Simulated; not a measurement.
# Ge2Zn2Be4, PBE: a self-consistent calculation at fixed positions

Program: an electronic-structure code (development build), plane waves with its own PAW datasets. The cell is a known structure type with other elements put in, at an estimated volume. It was generated, and needn't be a real material.

## Input

Lengths are in Å, energies in eV and positions fractional. Keys for the starting density, mixing and convergence are left out.

```yaml
crystal:
  lattice:
    - [3.9661, 3.201374, 0.0]
    - [3.9661, -3.201374, 0.0]
    - [0.0, 0.0, -4.746272]
  atoms:
    - { symbol: Ge, position: [0.76858, 0.23142, 0.75] }
    - { symbol: Ge, position: [0.23142, 0.76858, 0.25] }
    - { symbol: Zn, position: [0.5, 0.5, 0.0] }
    - { symbol: Zn, position: [0.5, 0.5, 0.5] }
    - { symbol: Be, position: [0.31534, 0.03424, 0.75] }
    - { symbol: Be, position: [0.68466, 0.96576, 0.25] }
    - { symbol: Be, position: [0.03424, 0.31534, 0.25] }
    - { symbol: Be, position: [0.96576, 0.68466, 0.75] }
kpoints:
  mp_grid: { grid: [4, 4, 4], shift: [0.5, 0.5, 0.0] }
magnetization:
  spin_polarized: false
scf:
  occupations: { method: fermi_dirac, width: 0.0563 }
  lower_state_search: "off"
hamiltonian:
  pseudopotentials: { kind: paw }
  xc: pbe
basis:
  ecutwfc: 420
```

## Result

- Free energy: -15590.1859 eV per cell, -1948.7732 eV per atom (its zero depends on the PAW datasets)
- Energy extrapolated to zero smearing: -15590.1749 eV per cell
- Valence electrons: 60
- k-points at the start of the run: 18
- Spin: not polarised

Electrons near each atom are the smooth valence density's integral over a sphere (radii in Å: Ge 1.40, Zn 1.40, Be 1.31). The spheres may overlap, only waves up to 11 Å⁻¹ are summed, and the values aren't ionic charges.

| Atom | Electrons |
|---|---|
| Ge 1 | 13.44 |
| Ge 2 | 13.44 |
| Zn 3 | 12.06 |
| Zn 4 | 12.06 |
| Be 5 | 1.32 |
| Be 6 | 1.32 |
| Be 7 | 1.32 |
| Be 8 | 1.32 |

Long-wave Fourier components of the smooth valence density, as its integral over the cell times exp(-iG·r), in electrons:

| h k l | d, Å | Re | Im |
|---|---|---|---|
| 0 1 0 | 4.982 | -16.4 | 0.00 |
| 1 0 0 | 4.982 | -16.4 | 0.00 |
| 1 1 0 | 3.966 | 39.2 | 0.00 |
| 0 1 1 | 3.437 | 19.7 | 0.00 |
| 0 1 -1 | 3.437 | -19.7 | 0.00 |
| 1 0 1 | 3.437 | -19.7 | 0.00 |
| 1 0 -1 | 3.437 | 19.7 | 0.00 |
| 1 -1 0 | 3.201 | -2.49 | 0.00 |
| 1 -1 1 | 2.654 | -3.07 | 0.00 |
| 1 -1 -1 | 2.654 | 3.07 | 0.00 |
| 0 2 0 | 2.491 | -1.66 | 0.00 |
| 2 0 0 | 2.491 | -1.66 | 0.00 |
| 1 2 0 | 2.444 | -13.3 | 0.00 |
| 2 1 0 | 2.444 | -13.3 | 0.00 |

This state isn't known to be the ground state.
